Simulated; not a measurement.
# Hg2Tl4S8, PBE: a self-consistent calculation at fixed positions

Program: an electronic-structure code (development build), plane waves with its own PAW datasets. The cell is a known structure type with other elements put in, at an estimated volume. It was generated, and needn't be a real material.

## Input

Lengths are in Å, energies in eV and positions fractional. Keys for the starting density, mixing and convergence are left out.

```yaml
crystal:
  lattice:
    - [0.0, 4.037343, 0.0]
    - [7.045462, -2.018672, 0.0]
    - [-0.456399, 2.018672, -12.252591]
  atoms:
    - { symbol: Hg, position: [0.0, 0.0, 0.0] }
    - { symbol: Hg, position: [0.0, 0.5, 0.5] }
    - { symbol: Tl, position: [0.226, 0.0841, 0.6321] }
    - { symbol: Tl, position: [0.774, 0.9159, 0.3679] }
    - { symbol: Tl, position: [0.3499, 0.5619, 0.8621] }
    - { symbol: Tl, position: [0.6501, 0.4381, 0.1379] }
    - { symbol: S, position: [0.6859, 0.307, 0.9352] }
    - { symbol: S, position: [0.3141, 0.693, 0.0648] }
    - { symbol: S, position: [0.9991, 0.8281, 0.8299] }
    - { symbol: S, position: [0.0009, 0.1719, 0.1701] }
    - { symbol: S, position: [0.6244, 0.8208, 0.572] }
    - { symbol: S, position: [0.3756, 0.1792, 0.428] }
    - { symbol: S, position: [0.8432, 0.3621, 0.6757] }
    - { symbol: S, position: [0.1568, 0.6379, 0.3243] }
kpoints:
  mp_grid: { grid: [5, 3, 2], shift: [0.0, 0.0, 0.5] }
magnetization:
  spin_polarized: false
scf:
  occupations: { method: fermi_dirac }
  lower_state_search: "off"
hamiltonian:
  pseudopotentials: { kind: paw }
  xc: pbe
basis:
  ecutwfc: 420
```

## Result

- Free energy: -80619.2908 eV per cell, -5758.5208 eV per atom (its zero depends on the PAW datasets)
- Energy extrapolated to zero smearing: -80619.2303 eV per cell
- Valence electrons: 140
- k-points at the start of the run: 15
- Spin: not polarised

Electrons near each atom are the smooth valence density's integral over a sphere (radii in Å: Hg 1.40, Tl 1.40, S 1.32). The spheres may overlap, only waves up to 11 Å⁻¹ are summed, and the values aren't ionic charges.

| Atom | Electrons |
|---|---|
| Hg 1 | 18.61 |
| Hg 2 | 18.59 |
| Tl 3 | 11.14 |
| Tl 4 | 11.14 |
| Tl 5 | 11.14 |
| Tl 6 | 11.14 |
| S 7 | 5.16 |
| S 8 | 5.16 |
| S 9 | 5.21 |
| S 10 | 5.21 |
| S 11 | 5.17 |
| S 12 | 5.17 |
| S 13 | 5.19 |
| S 14 | 5.19 |

Long-wave Fourier components of the smooth valence density, as its integral over the cell times exp(-iG·r), in electrons:

| h k l | d, Å | Re | Im |
|---|---|---|---|
| 0 0 1 | 12.253 | -0.12 | 0.00 |
| 0 1 0 | 7.041 | -2.39 | 0.00 |
| 0 1 -1 | 6.205 | 6.93 | 0.00 |
| 0 0 2 | 6.126 | 31.5 | 0.00 |
| 0 1 1 | 6.009 | 8.22 | 0.00 |
| 0 1 -2 | 4.709 | 19.3 | 0.00 |
| 0 1 2 | 4.539 | -13.5 | 0.00 |
| 0 0 3 | 4.084 | -0.15 | 0.00 |
| 1 0 0 | 3.839 | 25.2 | 0.00 |
| 1 -1 1 | 3.839 | 25.2 | 0.00 |
| 1 -1 0 | 3.827 | 8.06 | 0.00 |
| 1 0 1 | 3.827 | 8.06 | 0.00 |
| 0 1 -3 | 3.591 | 42.0 | 0.00 |
| 0 2 0 | 3.520 | 33.3 | 0.00 |

This state isn't known to be the ground state.
